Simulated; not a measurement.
# Pb2I2F2, r2SCAN: a self-consistent calculation at fixed positions

Program: an electronic-structure code (development build), plane waves with its own PAW datasets. The cell is strained, with displaced atoms. It was generated, and needn't be a real material.

## Input

Lengths are in Å, energies in eV and positions fractional. Keys for the starting density, mixing and convergence are left out.

```yaml
crystal:
  lattice:
    - [4.243358, -0.075683, 0.051851]
    - [-0.075683, 4.40642, 0.15718]
    - [0.107682, 0.326423, 9.127436]
  atoms:
    - { symbol: Pb, position: [0.257997, 0.238213, 0.167842] }
    - { symbol: Pb, position: [0.762193, 0.822391, 0.830355] }
    - { symbol: I, position: [0.311218, 0.260499, 0.655238] }
    - { symbol: I, position: [0.666888, 0.761329, 0.345512] }
    - { symbol: F, position: [0.720319, 0.237539, 0.011287] }
    - { symbol: F, position: [0.26445, 0.754718, 0.946138] }
kpoints:
  mp_grid: { grid: [4, 4, 2], shift: [0.0, 0.5, 0.0] }
magnetization:
  spin_polarized: false
scf:
  occupations: { method: gaussian, width: 0.0539 }
  lower_state_search: "off"
hamiltonian:
  pseudopotentials: { kind: paw }
  xc: r2scan
basis:
  ecutwfc: 500
```

## Result

- Free energy: -40520.8590 eV per cell, -6753.4765 eV per atom (its zero depends on the PAW datasets)
- Energy extrapolated to zero smearing: -40520.8590 eV per cell
- Valence electrons: 76
- k-points at the start of the run: 16
- Spin: not polarised

Electrons near each atom are the smooth valence density's integral over a sphere (radii in Å: Pb 1.40, I 1.40, F 0.96). The spheres may overlap, only waves up to 11 Å⁻¹ are summed, and the values aren't ionic charges.

| Atom | Electrons |
|---|---|
| Pb 1 | 11.70 |
| Pb 2 | 11.76 |
| I 3 | 15.12 |
| I 4 | 15.08 |
| F 5 | 6.69 |
| F 6 | 6.70 |

Long-wave Fourier components of the smooth valence density, as its integral over the cell times exp(-iG·r), in electrons:

| h k l | d, Å | Re | Im |
|---|---|---|---|
| 0 0 1 | 9.108 | 7.81 | 1.98 |
| 0 0 2 | 4.554 | -9.12 | 3.01 |
| 0 1 0 | 4.396 | 5.85 | -0.96 |
| 1 0 0 | 4.240 | -12.7 | -0.91 |
| 0 1 1 | 4.075 | 5.52 | 0.76 |
| 1 0 1 | 3.883 | 9.13 | 2.70 |
| 0 1 -1 | 3.852 | 0.30 | -2.40 |
| 1 0 -1 | 3.807 | -0.21 | -1.56 |
| 0 1 2 | 3.283 | -39.4 | 3.04 |
| 1 0 2 | 3.144 | -24.6 | 0.66 |
| 1 -1 0 | 3.109 | 22.1 | 4.20 |
| 1 0 -2 | 3.064 | 27.6 | 1.79 |
| 0 1 -2 | 3.055 | 34.0 | -4.50 |
| 0 0 3 | 3.036 | 13.2 | 3.19 |

This state isn't known to be the ground state.
